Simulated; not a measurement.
# Ta2S4Sn2AlLiSi, a composed functional: a self-consistent calculation at fixed positions

Program: an electronic-structure code (development build), plane waves with its own PAW datasets. The cell is a stack of two films. It was generated, and needn't be a real material.

## Input

Lengths are in Å, energies in eV and positions fractional. Keys for the starting density, mixing and convergence are left out.

```yaml
crystal:
  lattice:
    - [3.801264, 0.001065, -0.003034]
    - [1.899708, -3.290563, 0.00037]
    - [-0.015004, -0.010773, 18.789219]
  atoms:
    - { symbol: Ta, position: [0.51365, 0.10781, 0.241653] }
    - { symbol: Ta, position: [0.785933, 0.46804, 0.609894] }
    - { symbol: S, position: [0.127796, 0.776749, 0.177806] }
    - { symbol: S, position: [0.114515, 0.797425, 0.540507] }
    - { symbol: S, position: [0.130066, 0.798204, 0.306903] }
    - { symbol: S, position: [0.159294, 0.788358, 0.668199] }
    - { symbol: Sn, position: [0.128297, 0.785022, 0.054964] }
    - { symbol: Sn, position: [0.143928, 0.794655, 0.422724] }
    - { symbol: Al, position: [0.829373, 0.120086, 0.966158] }
    - { symbol: Li, position: [0.166351, 0.418501, 0.85002] }
    - { symbol: Si, position: [0.854098, 0.098752, 0.789571] }
kpoints:
  mp_grid: { grid: [6, 6, 1], shift: [0.0, 0.0, 0.5] }
magnetization:
  spin_polarized: false
scf:
  occupations: { method: fermi_dirac }
  lower_state_search: "off"
hamiltonian:
  pseudopotentials: { kind: paw }
  xc:
    exchange: { pbe: { weight: 1.0, kappa: 0.698, mu: 0.1308 } }
    correlation: pbesol
basis:
  ecutwfc: 420
```

## Result

- Free energy: -36433.6423 eV per cell, -3312.1493 eV per atom (its zero depends on the PAW datasets)
- Energy extrapolated to zero smearing: -36433.5375 eV per cell
- Valence electrons: 88
- k-points at the start of the run: 20
- Spin: not polarised

Electrons near each atom are the smooth valence density's integral over a sphere (radii in Å: Ta 1.40, S 1.32, Sn 1.40, Al 1.40, Li 1.40, Si 1.40). The spheres may overlap, only waves up to 11 Å⁻¹ are summed, and the values aren't ionic charges.

| Atom | Electrons |
|---|---|
| Ta 1 | 11.33 |
| Ta 2 | 11.30 |
| S 3 | 5.72 |
| S 4 | 5.71 |
| S 5 | 5.81 |
| S 6 | 5.63 |
| Sn 7 | 12.61 |
| Sn 8 | 12.56 |
| Al 9 | 2.35 |
| Li 10 | 2.85 |
| Si 11 | 2.86 |

Long-wave Fourier components of the smooth valence density, as its integral over the cell times exp(-iG·r), in electrons:

| h k l | d, Å | Re | Im |
|---|---|---|---|
| 0 0 1 | 18.789 | -10.9 | -13.1 |
| 0 0 2 | 9.395 | 0.60 | -13.2 |
| 0 0 3 | 6.263 | 6.36 | 4.30 |
| 0 0 4 | 4.697 | -1.10 | -4.30 |
| 0 0 5 | 3.758 | 14.3 | -23.5 |
| 1 0 0 | 3.293 | 15.9 | -14.3 |
| 0 1 0 | 3.291 | 5.76 | 20.4 |
| 1 1 0 | 3.291 | 20.9 | 12.7 |
| 1 0 -1 | 3.244 | 7.69 | -5.84 |
| 0 1 1 | 3.242 | 10.6 | -16.0 |
| 1 0 1 | 3.242 | -12.3 | 0.91 |
| 1 1 -1 | 3.242 | -16.8 | 9.21 |
| 1 1 1 | 3.241 | 8.98 | 3.39 |
| 0 1 -1 | 3.241 | -2.82 | 9.03 |

This state isn't known to be the ground state.
